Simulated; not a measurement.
# C8Na8, a composed functional: a self-consistent calculation at fixed positions

Program: an electronic-structure code (development build), plane waves with its own PAW datasets. The cell matches entry 1541942 of the Crystallography Open Database, at 1.030 times its volume per atom.

## Input

Lengths are in Å, energies in eV and positions fractional. Keys for the starting density, mixing and convergence are left out.

```yaml
crystal:
  lattice:
    - [-3.40448354, 3.40448354, 6.39899516]
    - [3.40448354, -3.40448354, 6.39899516]
    - [3.40448354, 3.40448354, -6.39899516]
  atoms:
    - { symbol: C, position: [0.3129, 0.3129, 0.1258] }
    - { symbol: C, position: [0.0629, 0.4371, 0.5] }
    - { symbol: C, position: [0.1871, 0.1871, 0.8742] }
    - { symbol: C, position: [0.9371, 0.5629, 0.5] }
    - { symbol: C, position: [0.4371, 0.9371, 0.3742] }
    - { symbol: C, position: [0.6871, 0.8129, 0.0] }
    - { symbol: C, position: [0.5629, 0.0629, 0.6258] }
    - { symbol: C, position: [0.8129, 0.6871, 0.0] }
    - { symbol: Na, position: [0.935, 0.375, 0.06] }
    - { symbol: Na, position: [0.125, 0.565, 0.94] }
    - { symbol: Na, position: [0.315, 0.875, 0.94] }
    - { symbol: Na, position: [0.625, 0.185, 0.06] }
    - { symbol: Na, position: [0.815, 0.875, 0.44] }
    - { symbol: Na, position: [0.625, 0.685, 0.56] }
    - { symbol: Na, position: [0.435, 0.375, 0.56] }
    - { symbol: Na, position: [0.125, 0.065, 0.44] }
kpoints:
  mp_grid: { grid: [3, 3, 4], shift: [0.0, 0.0, 0.0] }
magnetization:
  spin_polarized: false
scf:
  occupations: { method: fermi_dirac }
  lower_state_search: "off"
hamiltonian:
  pseudopotentials: { kind: paw }
  xc: { exchange: r2scan, correlation: pbesol }
basis:
  ecutwfc: 500
```

## Result

- Free energy: -13942.5472 eV per cell, -871.4092 eV per atom (its zero depends on the PAW datasets)
- Energy extrapolated to zero smearing: -13942.5472 eV per cell
- Valence electrons: 104
- k-points at the start of the run: 14
- Spin: not polarised

Electrons near each atom are the smooth valence density's integral over a sphere (radii in Å: C 1.06, Na 1.40). The spheres may overlap, only waves up to 11 Å⁻¹ are summed, and the values aren't ionic charges.

| Atom | Electrons |
|---|---|
| C 1 | 4.32 |
| C 2 | 4.32 |
| C 3 | 4.32 |
| C 4 | 4.32 |
| C 5 | 4.32 |
| C 6 | 4.32 |
| C 7 | 4.32 |
| C 8 | 4.32 |
| Na 9 | 8.26 |
| Na 10 | 8.26 |
| Na 11 | 8.26 |
| Na 12 | 8.26 |
| Na 13 | 8.26 |
| Na 14 | 8.26 |
| Na 15 | 8.26 |
| Na 16 | 8.26 |

Long-wave Fourier components of the smooth valence density, as its integral over the cell times exp(-iG·r), in electrons:

| h k l | d, Å | Re | Im |
|---|---|---|---|
| 0 2 -1 | 3.847 | -20.5 | 0.00 |
| 1 1 -2 | 3.847 | -20.5 | 0.00 |
| 2 0 -1 | 3.847 | -20.5 | 0.00 |
| 1 1 0 | 3.847 | -20.5 | 0.00 |
| 1 -1 1 | 3.405 | -33.5 | 0.00 |
| 1 -1 -1 | 3.405 | -33.5 | 0.00 |
| 2 2 -2 | 3.200 | -33.8 | 0.00 |
| 2 0 -2 | 3.006 | 0.00 | 7.26 |
| 0 2 0 | 3.006 | 0.00 | 7.26 |
| 0 2 -2 | 3.006 | 0.00 | -7.26 |
| 2 0 0 | 3.006 | 0.00 | -7.26 |
| 0 1 1 | 2.962 | -10.1 | -10.1 |
| 0 1 -2 | 2.962 | 10.1 | -10.1 |
| 1 0 -2 | 2.962 | -10.1 | -10.1 |

This state isn't known to be the ground state.
